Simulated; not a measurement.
# Cd2Tl4Zr2S8, PBE: a self-consistent calculation at fixed positions

Program: an electronic-structure code (development build), plane waves with its own PAW datasets. The cell is a known structure type with other elements put in, then strained and with its atoms displaced. It was generated, and needn't be a real material.

## Input

Lengths are in Å, energies in eV and positions fractional. Keys for the starting density, mixing and convergence are left out.

```yaml
crystal:
  lattice:
    - [0.014052, 8.134939, 0.126007]
    - [7.628368, -4.05425, -0.16437]
    - [2.265737, -0.094093, -6.424162]
  atoms:
    - { symbol: Cd, position: [0.620235, 0.996525, 0.74743] }
    - { symbol: Cd, position: [0.376587, 0.984275, 0.245042] }
    - { symbol: Tl, position: [0.6364, 0.498699, 0.76409] }
    - { symbol: Tl, position: [0.126932, 0.499285, 0.725387] }
    - { symbol: Tl, position: [0.368203, 0.528313, 0.222561] }
    - { symbol: Tl, position: [0.882119, 0.506139, 0.248523] }
    - { symbol: Zr, position: [0.123964, 0.005645, 0.750606] }
    - { symbol: Zr, position: [0.852132, 0.984998, 0.26718] }
    - { symbol: S, position: [0.203796, 0.207446, 0.99062] }
    - { symbol: S, position: [0.992581, 0.786575, 0.506664] }
    - { symbol: S, position: [0.800765, 0.812567, 0.994594] }
    - { symbol: S, position: [0.994732, 0.18384, 0.495057] }
    - { symbol: S, position: [0.449112, 0.2201, 0.54123] }
    - { symbol: S, position: [0.23403, 0.79162, 0.962762] }
    - { symbol: S, position: [0.53564, 0.779824, 0.471177] }
    - { symbol: S, position: [0.753489, 0.202216, 0.051619] }
kpoints:
  mp_grid: { grid: [3, 3, 3], shift: [0.0, 0.0, 0.0] }
magnetization:
  spin_polarized: false
scf:
  occupations: { method: fermi_dirac }
  lower_state_search: "off"
hamiltonian:
  pseudopotentials: { kind: paw }
  xc: pbe
basis:
  ecutwfc: 420
```

## Result

- Free energy: -77882.4291 eV per cell, -4867.6518 eV per atom (its zero depends on the PAW datasets)
- Energy extrapolated to zero smearing: -77882.4208 eV per cell
- Valence electrons: 164
- k-points at the start of the run: 14
- Spin: not polarised

Electrons near each atom are the smooth valence density's integral over a sphere (radii in Å: Cd 1.40, Tl 1.40, Zr 1.40, S 1.32). The spheres may overlap, only waves up to 11 Å⁻¹ are summed, and the values aren't ionic charges.

| Atom | Electrons |
|---|---|
| Cd 1 | 18.46 |
| Cd 2 | 18.47 |
| Tl 3 | 11.19 |
| Tl 4 | 11.18 |
| Tl 5 | 11.17 |
| Tl 6 | 11.18 |
| Zr 7 | 9.99 |
| Zr 8 | 10.00 |
| S 9 | 5.28 |
| S 10 | 5.33 |
| S 11 | 5.35 |
| S 12 | 5.40 |
| S 13 | 5.25 |
| S 14 | 5.34 |
| S 15 | 5.34 |
| S 16 | 5.33 |

Long-wave Fourier components of the smooth valence density, as its integral over the cell times exp(-iG·r), in electrons:

| h k l | d, Å | Re | Im |
|---|---|---|---|
| 0 1 0 | 7.167 | 23.4 | 5.18 |
| 1 0 0 | 7.115 | -7.68 | 0.40 |
| 1 -1 0 | 7.032 | -10.6 | 3.25 |
| 0 0 1 | 6.391 | 0.39 | 0.53 |
| 0 1 1 | 5.885 | 3.26 | -0.10 |
| 1 -1 -1 | 5.272 | 3.76 | -5.57 |
| 1 0 1 | 5.138 | -8.76 | -0.51 |
| 1 0 -1 | 4.446 | 7.40 | -1.18 |
| 1 -1 1 | 4.326 | -6.48 | 2.60 |
| 1 1 0 | 4.144 | -12.3 | -0.12 |
| 0 1 -1 | 4.116 | -4.53 | -0.13 |
| 1 -2 0 | 4.095 | -9.64 | 3.17 |
| 1 -2 -1 | 4.072 | 7.30 | -2.26 |
| 2 -1 0 | 4.066 | 3.72 | -0.41 |

This state isn't known to be the ground state.
